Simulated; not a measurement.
# Dy2Sb2K2S8, a composed functional: a self-consistent calculation at fixed positions

Program: an electronic-structure code (development build), plane waves with its own PAW datasets. The cell is a known structure type with other elements put in, then strained and with its atoms displaced. It was generated, and needn't be a real material.

## Input

Lengths are in Å, energies in eV and positions fractional. Keys for the starting density, mixing and convergence are left out.

```yaml
crystal:
  lattice:
    - [6.567774, -0.015166, 0.105824]
    - [-0.01549, 6.771586, 0.036127]
    - [-2.520088, 0.050633, 8.209103]
  atoms:
    - { symbol: Dy, position: [0.287545, 0.973905, 0.960549] }
    - { symbol: Dy, position: [0.730378, 0.464579, 0.046065] }
    - { symbol: Sb, position: [0.727291, 0.990043, 0.80308] }
    - { symbol: Sb, position: [0.259548, 0.508547, 0.183608] }
    - { symbol: K, position: [0.229316, 0.979498, 0.428051] }
    - { symbol: K, position: [0.78682, 0.488415, 0.579593] }
    - { symbol: S, position: [0.490774, 0.235382, 0.782913] }
    - { symbol: S, position: [0.521034, 0.734873, 0.221914] }
    - { symbol: S, position: [0.494118, 0.231538, 0.210592] }
    - { symbol: S, position: [0.509839, 0.742073, 0.777988] }
    - { symbol: S, position: [0.901294, 0.997442, 0.64615] }
    - { symbol: S, position: [0.071659, 0.484629, 0.34552] }
    - { symbol: S, position: [0.057724, 0.541992, 0.920424] }
    - { symbol: S, position: [0.951808, 0.058158, 0.08088] }
kpoints:
  mp_grid: { grid: [3, 3, 3], shift: [0.5, 0.0, 0.0] }
magnetization:
  spin_polarized: false
scf:
  occupations: { method: fermi_dirac }
  lower_state_search: "off"
hamiltonian:
  pseudopotentials: { kind: paw }
  xc: { exchange: rpw86, correlation: pbe }
basis:
  ecutwfc: 420
```

## Result

- Free energy: -44856.5661 eV per cell, -3204.0404 eV per atom (its zero depends on the PAW datasets)
- Energy extrapolated to zero smearing: -44855.9078 eV per cell
- Valence electrons: 136
- k-points at the start of the run: 14
- Spin: not polarised

Electrons near each atom are the smooth valence density's integral over a sphere (radii in Å: Dy 1.40, Sb 1.40, K 1.40, S 1.32). The spheres may overlap, only waves up to 11 Å⁻¹ are summed, and the values aren't ionic charges.

| Atom | Electrons |
|---|---|
| Dy 1 | 17.90 |
| Dy 2 | 17.90 |
| Sb 3 | 13.92 |
| Sb 4 | 13.69 |
| K 5 | 7.82 |
| K 6 | 7.82 |
| S 7 | 5.50 |
| S 8 | 5.47 |
| S 9 | 5.40 |
| S 10 | 5.55 |
| S 11 | 5.74 |
| S 12 | 5.58 |
| S 13 | 5.47 |
| S 14 | 5.36 |

Long-wave Fourier components of the smooth valence density, as its integral over the cell times exp(-iG·r), in electrons:

| h k l | d, Å | Re | Im |
|---|---|---|---|
| 0 0 1 | 8.248 | 38.8 | -0.18 |
| 0 1 0 | 6.771 | 0.36 | -0.03 |
| 1 0 0 | 6.310 | -8.13 | 1.08 |
| 1 0 -1 | 5.859 | 13.1 | 0.32 |
| 0 1 1 | 5.262 | -3.94 | 26.6 |
| 0 1 -1 | 5.206 | 2.07 | -29.3 |
| 1 -1 0 | 4.619 | -10.7 | -13.1 |
| 1 1 0 | 4.613 | 2.59 | -15.1 |
| 1 -1 -1 | 4.450 | -6.54 | -8.77 |
| 1 0 1 | 4.450 | -29.1 | -2.57 |
| 1 1 -1 | 4.411 | 6.04 | -5.85 |
| 0 0 2 | 4.124 | 4.77 | -3.25 |
| 1 0 -2 | 3.999 | -2.30 | -1.27 |
| 1 1 1 | 3.727 | 1.42 | -13.2 |

This state isn't known to be the ground state.
